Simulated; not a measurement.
# B2In2, HSE06: a self-consistent calculation at fixed positions

Program: an electronic-structure code (development build), plane waves with its own PAW datasets. The cell is a known structure type with other elements put in, then strained and with its atoms displaced. It was generated, and needn't be a real material.

## Input

Lengths are in Å, energies in eV and positions fractional. Keys for the starting density, mixing and convergence are left out.

```yaml
crystal:
  lattice:
    - [1.628789, 2.854206, -0.058227]
    - [-1.692825, 2.891177, -0.018169]
    - [-0.061942, -2.006834, 7.046719]
  atoms:
    - { symbol: B, position: [0.563514, 0.605562, 0.860372] }
    - { symbol: In, position: [0.960262, 0.040036, 0.988403] }
    - { symbol: B, position: [0.830383, 0.863572, 0.490197] }
    - { symbol: In, position: [0.181282, 0.078731, 0.327386] }
kpoints:
  mp_grid: { grid: [4, 4, 2], shift: [0, 0, 0] }
magnetization:
  spin_polarized: false
scf:
  occupations: { method: gaussian, width: 0.1595 }
hamiltonian:
  pseudopotentials: { kind: paw }
  xc: hse06
basis:
  ecutwfc: 420
```

## Result

The hybrid ran on the mesh above. Its free energy and density were then corrected to a 6×6×3 mesh, by adding the change that a PBE run showed between the two meshes.

- Free energy: -11505.9306 eV per cell, -2876.4827 eV per atom (its zero depends on the PAW datasets)
- Valence electrons: 32
- k-points at the start of the run: 20
- Spin: not polarised

Electrons near each atom are the smooth valence density's integral over a sphere (radii in Å: B 1.15, In 1.40). The spheres may overlap, only waves up to 11 Å⁻¹ are summed, and the values aren't ionic charges.

| Atom | Electrons |
|---|---|
| B 1 | 2.73 |
| In 2 | 12.19 |
| B 3 | 2.51 |
| In 4 | 12.01 |

Long-wave Fourier components of the smooth valence density, as its integral over the cell times exp(-iG·r), in electrons:

| h k l | d, Å | Re | Im |
|---|---|---|---|
| 0 0 1 | 7.018 | 5.18 | -7.49 |
| 0 0 2 | 3.509 | 5.03 | 10.2 |
| 0 1 0 | 2.879 | 13.3 | -3.66 |
| 1 1 -1 | 2.855 | 13.7 | 0.21 |
| 1 0 0 | 2.808 | 9.32 | -3.28 |
| 0 1 -1 | 2.793 | 5.86 | 5.20 |
| 1 0 -1 | 2.772 | 10.2 | 6.97 |
| 1 1 0 | 2.752 | 6.68 | -7.02 |
| 0 1 1 | 2.550 | -0.42 | -5.70 |
| 1 1 -2 | 2.550 | 0.32 | 3.56 |
| 1 0 1 | 2.469 | -1.30 | 1.18 |
| 1 0 -2 | 2.397 | 0.91 | 3.00 |
| 0 1 -2 | 2.381 | 1.30 | -3.97 |
| 1 1 1 | 2.343 | 1.95 | 2.57 |

This state isn't known to be the ground state.
